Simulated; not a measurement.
# Fe2Rb2S4, PBE +U: a self-consistent calculation at fixed positions

Program: an electronic-structure code (development build), plane waves with its own PAW datasets. The cell is strained, with displaced atoms. It was generated, and needn't be a real material.

## Input

Lengths are in Å, energies in eV and positions fractional. Keys for the starting density, mixing and convergence are left out.

```yaml
crystal:
  lattice:
    - [3.720441, 6.11819, -0.096493]
    - [3.642633, -6.070262, 0.046929]
    - [2.111384, 0.075191, -5.295356]
  atoms:
    - { symbol: Fe, position: [0.015484, 0.010148, 0.729213], spin: 4.0 }
    - { symbol: Fe, position: [0.985657, 0.010249, 0.20029], spin: 4.0 }
    - { symbol: Rb, position: [0.321166, 0.632584, 0.805574] }
    - { symbol: Rb, position: [0.630984, 0.350037, 0.284407] }
    - { symbol: S, position: [0.297623, 0.1186, 0.896345] }
    - { symbol: S, position: [0.885398, 0.68599, 0.610196] }
    - { symbol: S, position: [0.71404, 0.896616, 0.067095] }
    - { symbol: S, position: [0.127434, 0.316235, 0.4054] }
kpoints:
  mp_grid: { grid: [3, 3, 4], shift: [0.5, 0.0, 0.5] }
magnetization:
  spin_polarized: true
scf:
  occupations: { method: gaussian, width: 0.1406 }
hamiltonian:
  pseudopotentials: { kind: paw }
  xc: pbe
  hubbard:
    sites: [{ species: Fe, l: d, u_eff: 3.4 }]
    projectors: all-electron-ortho-atomic
basis:
  ecutwfc: 420
```

## Result

- Free energy: -19105.8779 eV per cell, -2388.2347 eV per atom (its zero depends on the PAW datasets)
- Energy extrapolated to zero smearing: -19105.8779 eV per cell
- Valence electrons: 74
- k-points at the start of the run: 18
- Spin: collinear
- Total spin moment of the cell: about 0.0 μB

Electrons near each atom are the smooth valence density's integral over a sphere (radii in Å: Fe 1.40, Rb 1.40, S 1.32). The spheres may overlap, only waves up to 11 Å⁻¹ are summed, and the values aren't ionic charges. The spin moments are the program's own, from other spheres that don't overlap.

| Atom | Electrons | Spin moment, μB |
|---|---|---|
| Fe 1 | 15.62 | 3.42 |
| Fe 2 | 15.55 | -3.32 |
| Rb 3 | 7.45 | 0.00 |
| Rb 4 | 7.45 | 0.00 |
| S 5 | 5.40 | -0.03 |
| S 6 | 5.22 | 0.03 |
| S 7 | 5.48 | -0.04 |
| S 8 | 5.30 | 0.04 |

Long-wave Fourier components of the smooth valence density, as its integral over the cell times exp(-iG·r), in electrons:

| h k l | d, Å | Re | Im |
|---|---|---|---|
| 1 -1 0 | 6.093 | 32.3 | 1.23 |
| 1 0 0 | 5.960 | 25.4 | -1.51 |
| 0 1 0 | 5.944 | 23.3 | -2.66 |
| 0 0 1 | 5.280 | 3.77 | 1.64 |
| 1 0 1 | 4.857 | 8.23 | 0.75 |
| 0 1 1 | 4.768 | -0.82 | 3.41 |
| 1 -1 1 | 4.037 | 2.45 | 4.01 |
| 1 -1 -1 | 3.945 | 2.39 | 3.82 |
| 1 1 1 | 3.535 | 4.92 | 0.32 |
| 2 -1 0 | 3.495 | 32.2 | 3.41 |
| 1 -2 0 | 3.485 | 32.3 | 3.91 |
| 0 1 -1 | 3.443 | 16.8 | 1.64 |
| 1 0 -1 | 3.417 | -13.3 | -2.81 |
| 1 1 0 | 3.410 | 22.2 | 1.07 |

This state isn't known to be the ground state.
